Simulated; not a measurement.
# Zn2Co4O8, r2SCAN: a self-consistent calculation at fixed positions

Program: an electronic-structure code (development build), plane waves with its own PAW datasets. The cell is a known structure type with other elements put in, at an estimated volume. It was generated, and needn't be a real material.

## Input

Lengths are in Å, energies in eV and positions fractional. Keys for the starting density, mixing and convergence are left out.

```yaml
crystal:
  lattice:
    - [0.0, 4.159692, 4.159692]
    - [4.159692, 0.0, 4.159692]
    - [4.159692, 4.159692, 0.0]
  atoms:
    - { symbol: Zn, position: [0.125, 0.125, 0.125] }
    - { symbol: Zn, position: [0.875, 0.875, 0.875] }
    - { symbol: Co, position: [0.5, 0.5, 0.5] }
    - { symbol: Co, position: [0.0, 0.5, 0.5] }
    - { symbol: Co, position: [0.5, 0.5, 0.0] }
    - { symbol: Co, position: [0.5, 0.0, 0.5] }
    - { symbol: O, position: [0.2605, 0.2605, 0.2605] }
    - { symbol: O, position: [0.2815, 0.7395, 0.7395] }
    - { symbol: O, position: [0.2605, 0.2605, 0.7185] }
    - { symbol: O, position: [0.7395, 0.2815, 0.7395] }
    - { symbol: O, position: [0.7185, 0.2605, 0.2605] }
    - { symbol: O, position: [0.7395, 0.7395, 0.7395] }
    - { symbol: O, position: [0.2605, 0.7185, 0.2605] }
    - { symbol: O, position: [0.7395, 0.7395, 0.2815] }
kpoints:
  mp_grid: { grid: [4, 4, 4], shift: [0.0, 0.0, 0.0] }
magnetization:
  spin_polarized: false
scf:
  occupations: { method: fermi_dirac }
  lower_state_search: "off"
hamiltonian:
  pseudopotentials: { kind: paw }
  xc: r2scan
basis:
  ecutwfc: 500
```

## Result

- Free energy: -31725.1426 eV per cell, -2266.0816 eV per atom (its zero depends on the PAW datasets)
- Energy extrapolated to zero smearing: -31725.1422 eV per cell
- Valence electrons: 140
- k-points at the start of the run: 8
- Spin: not polarised

Electrons near each atom are the smooth valence density's integral over a sphere (radii in Å: Zn 1.40, Co 1.39, O 0.95). The spheres may overlap, only waves up to 11 Å⁻¹ are summed, and the values aren't ionic charges.

| Atom | Electrons |
|---|---|
| Zn 1 | 11.75 |
| Zn 2 | 11.75 |
| Co 3 | 17.12 |
| Co 4 | 17.12 |
| Co 5 | 17.12 |
| Co 6 | 17.12 |
| O 7 | 5.68 |
| O 8 | 5.68 |
| O 9 | 5.68 |
| O 10 | 5.68 |
| O 11 | 5.68 |
| O 12 | 5.68 |
| O 13 | 5.68 |
| O 14 | 5.68 |

Long-wave Fourier components of the smooth valence density, as its integral over the cell times exp(-iG·r), in electrons:

| h k l | d, Å | Re | Im |
|---|---|---|---|
| 0 0 1 | 4.803 | -19.4 | 0.00 |
| 0 1 0 | 4.803 | -19.4 | 0.00 |
| 1 0 0 | 4.803 | -19.4 | 0.00 |
| 1 1 1 | 4.803 | 19.4 | 0.00 |
| 0 1 -1 | 2.941 | 17.2 | 0.00 |
| 1 0 -1 | 2.941 | 17.2 | 0.00 |
| 1 1 2 | 2.941 | -17.2 | 0.00 |
| 1 2 1 | 2.941 | -17.2 | 0.00 |
| 1 -1 0 | 2.941 | 17.2 | 0.00 |
| 2 1 1 | 2.941 | -17.2 | 0.00 |
| 0 1 2 | 2.508 | -32.3 | 0.00 |
| 0 2 1 | 2.508 | -32.3 | 0.00 |
| 1 0 2 | 2.508 | -32.3 | 0.00 |
| 1 1 -1 | 2.508 | 32.3 | 0.00 |

This state isn't known to be the ground state.
